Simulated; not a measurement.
# Tl4, r2SCAN: a self-consistent calculation at fixed positions

Program: an electronic-structure code (development build), plane waves with its own PAW datasets. The cell is strained, with displaced atoms. It was generated, and needn't be a real material.

## Input

Lengths are in Å, energies in eV and positions fractional. Keys for the starting density, mixing and convergence are left out.

```yaml
crystal:
  lattice:
    - [5.20956, 3.012191, 0.019805]
    - [-1.742338, 3.022269, 0.002356]
    - [0.013955, 0.012408, 5.560052]
  atoms:
    - { symbol: Tl, position: [0.166019, 0.616608, 0.220747] }
    - { symbol: Tl, position: [0.660266, 0.045902, 0.246224] }
    - { symbol: Tl, position: [0.35498, 0.044248, 0.750343] }
    - { symbol: Tl, position: [0.813949, 0.558197, 0.679953] }
kpoints:
  mp_grid: { grid: [3, 5, 3], shift: [0.0, 0.5, 0.0] }
magnetization:
  spin_polarized: false
scf:
  occupations: { method: fermi_dirac }
  lower_state_search: "off"
hamiltonian:
  pseudopotentials: { kind: paw }
  xc: r2scan
basis:
  ecutwfc: 500
```

## Result

- Free energy: -45834.0366 eV per cell, -11458.5092 eV per atom (its zero depends on the PAW datasets)
- Energy extrapolated to zero smearing: -45834.0028 eV per cell
- Valence electrons: 52
- k-points at the start of the run: 23
- Spin: not polarised

Electrons near each atom are the smooth valence density's integral over a sphere (radii in Å: Tl 1.40). The spheres may overlap, only waves up to 11 Å⁻¹ are summed, and the values aren't ionic charges.

| Atom | Electrons |
|---|---|
| Tl 1 | 11.25 |
| Tl 2 | 11.28 |
| Tl 3 | 11.27 |
| Tl 4 | 11.28 |

Long-wave Fourier components of the smooth valence density, as its integral over the cell times exp(-iG·r), in electrons:

| h k l | d, Å | Re | Im |
|---|---|---|---|
| 1 0 0 | 6.018 | -2.74 | 1.22 |
| 0 0 1 | 5.560 | -2.29 | -0.81 |
| 1 0 1 | 4.097 | -1.23 | -6.78 |
| 1 0 -1 | 4.070 | -0.39 | -2.82 |
| 0 1 0 | 3.489 | 1.94 | 3.74 |
| 1 1 0 | 3.020 | -10.9 | 4.39 |
| 1 -1 0 | 3.016 | -14.7 | -6.70 |
| 2 0 0 | 3.009 | -12.9 | -0.59 |
| 0 1 1 | 2.957 | 4.16 | -1.00 |
| 0 1 -1 | 2.953 | -0.26 | 0.49 |
| 0 0 2 | 2.780 | -22.6 | -7.43 |
| 1 1 1 | 2.659 | 20.9 | -5.13 |
| 1 -1 1 | 2.654 | 15.6 | 10.6 |
| 2 0 1 | 2.654 | -19.0 | -2.69 |

This state isn't known to be the ground state.
